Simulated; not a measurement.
# Cu2CaS2, a composed functional: a self-consistent calculation at fixed positions

Program: an electronic-structure code (development build), plane waves with its own PAW datasets. The cell is strained, with displaced atoms. It was generated, and needn't be a real material.

## Input

Lengths are in Å, energies in eV and positions fractional. Keys for the starting density, mixing and convergence are left out.

```yaml
crystal:
  lattice:
    - [1.996357, 3.462349, 0.039161]
    - [-2.012092, 3.471433, 0.029749]
    - [0.015582, 0.065868, 6.541691]
  atoms:
    - { symbol: Cu, position: [0.325996, 0.359278, 0.369383], spin: 1.0 }
    - { symbol: Cu, position: [0.693223, 0.663786, 0.617003], spin: 1.0 }
    - { symbol: Ca, position: [0.00631, 0.998087, 0.003913] }
    - { symbol: S, position: [0.282545, 0.387924, 0.71899] }
    - { symbol: S, position: [0.760656, 0.593076, 0.236206] }
kpoints:
  mp_grid: { grid: [3, 3, 2], shift: [0, 0, 0] }
magnetization:
  spin_polarized: true
scf:
  occupations: { method: cold, width: 0.2172 }
hamiltonian:
  pseudopotentials: { kind: paw }
  xc:
    exchange: hjs_pbesol
    correlation: pbesol
    exx: { coeff: 0.335, omega: 0.213 }
basis:
  ecutwfc: 420
```

## Result

The hybrid ran on the mesh above. Its free energy and density were then corrected to a 5×5×3 mesh, by adding the change that a PBEsol run showed between the two meshes.

- Free energy: -16797.0006 eV per cell, -3359.4001 eV per atom (its zero depends on the PAW datasets)
- Valence electrons: 60
- k-points at the start of the run: 10
- Spin: collinear, with every site's spin moment under 0.01 μB

Electrons near each atom are the smooth valence density's integral over a sphere (radii in Å: Cu 1.40, Ca 1.40, S 1.32). The spheres may overlap, only waves up to 11 Å⁻¹ are summed, and the values aren't ionic charges.

| Atom | Electrons |
|---|---|
| Cu 1 | 18.70 |
| Cu 2 | 18.63 |
| Ca 3 | 8.43 |
| S 4 | 5.53 |
| S 5 | 5.55 |

Long-wave Fourier components of the smooth valence density, as its integral over the cell times exp(-iG·r), in electrons:

| h k l | d, Å | Re | Im |
|---|---|---|---|
| 0 0 1 | 6.541 | -17.5 | -1.36 |
| 0 1 0 | 3.477 | -16.9 | 1.07 |
| 1 1 0 | 3.466 | -13.2 | 2.19 |
| 1 0 0 | 3.463 | -6.66 | 0.60 |
| 0 0 2 | 3.270 | 0.57 | -1.98 |
| 1 1 1 | 3.088 | 29.7 | -3.18 |
| 1 0 1 | 3.079 | 0.78 | -0.15 |
| 0 1 1 | 3.078 | 4.28 | 0.79 |
| 0 1 -1 | 3.063 | 31.5 | -2.88 |
| 1 0 -1 | 3.043 | 27.7 | -1.39 |
| 1 1 -1 | 3.038 | 3.34 | 0.18 |
| 1 1 2 | 2.403 | -16.1 | 1.14 |
| 1 0 2 | 2.395 | 28.2 | 0.15 |
| 0 1 2 | 2.389 | 27.7 | 0.88 |

This state isn't known to be the ground state.
